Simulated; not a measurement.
# Mn2Sb2S4Br2, r2SCAN: a self-consistent calculation at fixed positions

Program: an electronic-structure code (development build), plane waves with its own PAW datasets. The cell is strained, with displaced atoms. It was generated, and needn't be a real material.

## Input

Lengths are in Å, energies in eV and positions fractional. Keys for the starting density, mixing and convergence are left out.

```yaml
crystal:
  lattice:
    - [-0.035247, 3.947848, 0.018292]
    - [6.197102, -2.031903, -0.161388]
    - [0.393515, -0.047054, -9.389777]
  atoms:
    - { symbol: Mn, position: [0.999246, 0.025918, 0.508654] }
    - { symbol: Sb, position: [0.307919, 0.586719, 0.784934] }
    - { symbol: Sb, position: [0.744024, 0.401172, 0.208981] }
    - { symbol: S, position: [0.991296, 0.847232, 0.733463] }
    - { symbol: S, position: [0.091766, 0.242677, 0.250009] }
    - { symbol: Br, position: [0.374945, 0.725471, 0.449407] }
    - { symbol: Br, position: [0.556598, 0.257663, 0.585979] }
    - { symbol: S, position: [0.344961, 0.723949, 0.042406] }
    - { symbol: S, position: [0.648579, 0.293223, 0.942682] }
    - { symbol: Mn, position: [0.992819, 0.99214, 0.994715] }
kpoints:
  mp_grid: { grid: [5, 3, 2], shift: [0.0, 0.0, 0.5] }
magnetization:
  spin_polarized: false
scf:
  occupations: { method: methfessel_paxton, width: 0.1311 }
  lower_state_search: "off"
hamiltonian:
  pseudopotentials: { kind: paw }
  xc: r2scan
total_charge: 2
basis:
  ecutwfc: 500
```

## Result

- Free energy: -30026.2705 eV per cell, -3002.6271 eV per atom (its zero depends on the PAW datasets)
- Energy extrapolated to zero smearing: -30026.2707 eV per cell
- Valence electrons: 96
- k-points at the start of the run: 15
- Spin: not polarised

Electrons near each atom are the smooth valence density's integral over a sphere (radii in Å: Mn 1.40, Sb 1.40, S 1.32, Br 1.40). The spheres may overlap, only waves up to 11 Å⁻¹ are summed, and the values aren't ionic charges.

| Atom | Electrons |
|---|---|
| Mn 1 | 14.02 |
| Sb 2 | 12.77 |
| Sb 3 | 13.32 |
| S 4 | 5.28 |
| S 5 | 5.75 |
| Br 6 | 5.93 |
| Br 7 | 6.01 |
| S 8 | 5.12 |
| S 9 | 5.10 |
| Mn 10 | 13.72 |

Long-wave Fourier components of the smooth valence density, as its integral over the cell times exp(-iG·r), in electrons:

| h k l | d, Å | Re | Im |
|---|---|---|---|
| 0 0 1 | 9.377 | 4.92 | 3.10 |
| 0 1 0 | 6.167 | 5.18 | -3.06 |
| 0 1 1 | 5.317 | -19.8 | 4.57 |
| 0 1 -1 | 5.002 | 8.03 | -1.16 |
| 0 0 2 | 4.689 | 9.21 | -2.91 |
| 0 1 2 | 3.858 | 27.7 | 0.56 |
| 1 -1 0 | 3.779 | 11.4 | 2.61 |
| 1 0 0 | 3.740 | 14.9 | -1.96 |
| 0 1 -2 | 3.619 | 40.0 | 2.40 |
| 1 -1 -1 | 3.541 | 5.01 | -6.35 |
| 1 0 1 | 3.488 | 14.0 | -0.56 |
| 1 -1 1 | 3.471 | -11.0 | 2.90 |
| 1 0 -1 | 3.460 | -12.8 | 4.84 |
| 0 0 3 | 3.126 | -9.34 | 3.45 |

This state isn't known to be the ground state.
